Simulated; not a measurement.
# Cs2PbO2, PBE: a self-consistent calculation at fixed positions

Program: an electronic-structure code (development build), plane waves with its own PAW datasets. The cell is a known structure type with other elements put in, at an estimated volume. It was generated, and needn't be a real material. It carries a charge of -1 e.

## Input

Lengths are in Å, energies in eV and positions fractional. Keys for the starting density, mixing and convergence are left out.

```yaml
crystal:
  lattice:
    - [0.0, 4.188042, 0.0]
    - [4.188042, 0.0, 0.0]
    - [2.094021, 2.094021, -7.399443]
  atoms:
    - { symbol: Cs, position: [0.331, 0.331, 0.338], spin: 0.2 }
    - { symbol: Cs, position: [0.669, 0.669, 0.662], spin: 0.2 }
    - { symbol: Pb, position: [0.0, 0.0, 0.0], spin: 0.2 }
    - { symbol: O, position: [0.141, 0.141, 0.718], spin: 0.2 }
    - { symbol: O, position: [0.859, 0.859, 0.282], spin: 0.2 }
kpoints:
  mp_grid: { grid: [5, 5, 3], shift: [0.0, 0.0, 0.5] }
magnetization:
  spin_polarized: true
scf:
  occupations: { method: fermi_dirac, width: 0.0715 }
hamiltonian:
  pseudopotentials: { kind: paw }
  xc: pbe
basis:
  ecutwfc: 420
total_charge: -1.0
```

## Result

- Free energy: -24373.5250 eV per cell, -4874.7050 eV per atom (its zero depends on the PAW datasets)
- Energy extrapolated to zero smearing: -24373.5061 eV per cell
- Valence electrons: 45
- k-points at the start of the run: 24
- Spin: collinear, with every site's spin moment under 0.01 μB

Electrons near each atom are the smooth valence density's integral over a sphere (radii in Å: Cs 1.40, Pb 1.40, O 0.95). The spheres may overlap, only waves up to 11 Å⁻¹ are summed, and the values aren't ionic charges.

| Atom | Electrons |
|---|---|
| Cs 1 | 6.80 |
| Cs 2 | 6.80 |
| Pb 3 | 12.23 |
| O 4 | 5.63 |
| O 5 | 5.63 |

Long-wave Fourier components of the smooth valence density, as the integral over the cell of the density times exp(-iG·r), in electrons:

| h k l | d, Å | Re | Im |
|---|---|---|---|
| 0 0 1 | 7.399 | 2.42 | 0.00 |
| 0 1 0 | 4.030 | 11.6 | 0.00 |
| 0 1 1 | 4.030 | 11.6 | 0.00 |
| 1 0 0 | 4.030 | 11.6 | 0.00 |
| 1 0 1 | 4.030 | 11.6 | 0.00 |
| 0 0 2 | 3.700 | -4.21 | 0.00 |
| 0 1 2 | 3.193 | 6.18 | 0.00 |
| 0 1 -1 | 3.193 | 6.18 | 0.00 |
| 1 0 2 | 3.193 | 6.18 | 0.00 |
| 1 0 -1 | 3.193 | 6.18 | 0.00 |
| 1 1 1 | 2.961 | 22.2 | 0.00 |
| 1 -1 0 | 2.961 | 22.2 | 0.00 |
| 1 1 0 | 2.749 | 2.38 | 0.00 |
| 1 1 2 | 2.749 | 2.38 | 0.00 |

This state isn't known to be the ground state.
